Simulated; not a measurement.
# Pt3GaPr, PBE: a self-consistent calculation at fixed positions

Program: an electronic-structure code (development build), plane waves with its own PAW datasets. The cell is a known structure type with other elements put in, then strained and with its atoms displaced. It was generated, and needn't be a real material.

## Input

Lengths are in Å, energies in eV and positions fractional. Keys for the starting density, mixing and convergence are left out.

```yaml
crystal:
  lattice:
    - [4.122347, -0.051119, 0.131417]
    - [-0.051119, 4.318906, 0.047686]
    - [0.166483, 0.06041, 5.275631]
  atoms:
    - { symbol: Pt, position: [0.039194, 0.540146, 0.502839] }
    - { symbol: Pt, position: [0.50597, 0.980047, 0.485608] }
    - { symbol: Ga, position: [0.474843, 0.508308, 0.686998] }
    - { symbol: Pr, position: [0.97519, 0.011339, 0.984337] }
    - { symbol: Pt, position: [0.484184, 0.527962, 0.104071] }
kpoints:
  mp_grid: { grid: [5, 4, 4], shift: [0.5, 0.0, 0.0] }
magnetization:
  spin_polarized: false
scf:
  occupations: { method: fermi_dirac }
  lower_state_search: "off"
hamiltonian:
  pseudopotentials: { kind: paw }
  xc: pbe
basis:
  ecutwfc: 420
```

## Result

- Free energy: -48288.4417 eV per cell, -9657.6883 eV per atom (its zero depends on the PAW datasets)
- Energy extrapolated to zero smearing: -48288.1937 eV per cell
- Valence electrons: 80
- k-points at the start of the run: 42
- Spin: not polarised

Electrons near each atom are the smooth valence density's integral over a sphere (radii in Å: Pt 1.40, Ga 1.40, Pr 1.40). The spheres may overlap, only waves up to 11 Å⁻¹ are summed, and the values aren't ionic charges.

| Atom | Electrons |
|---|---|
| Pt 1 | 17.29 |
| Pt 2 | 17.10 |
| Ga 3 | 13.59 |
| Pr 4 | 10.36 |
| Pt 5 | 17.20 |

Long-wave Fourier components of the smooth valence density, as its integral over the cell times exp(-iG·r), in electrons:

| h k l | d, Å | Re | Im |
|---|---|---|---|
| 0 0 1 | 5.267 | -13.1 | 1.14 |
| 0 1 0 | 4.317 | -15.8 | 7.66 |
| 1 0 0 | 4.115 | -16.5 | -4.58 |
| 0 1 1 | 3.378 | 1.36 | -5.90 |
| 1 0 1 | 3.348 | 1.45 | 3.46 |
| 0 1 -1 | 3.301 | -0.51 | -0.94 |
| 1 0 -1 | 3.147 | -0.06 | 2.85 |
| 1 -1 0 | 3.017 | 3.20 | 7.90 |
| 1 1 0 | 2.942 | 4.97 | 4.77 |
| 1 -1 1 | 2.653 | 27.5 | 4.03 |
| 1 1 1 | 2.639 | 25.1 | -1.12 |
| 0 0 2 | 2.633 | 19.9 | -13.0 |
| 1 -1 -1 | 2.584 | 26.6 | -2.35 |
| 1 1 -1 | 2.503 | 26.1 | -7.16 |

This state isn't known to be the ground state.
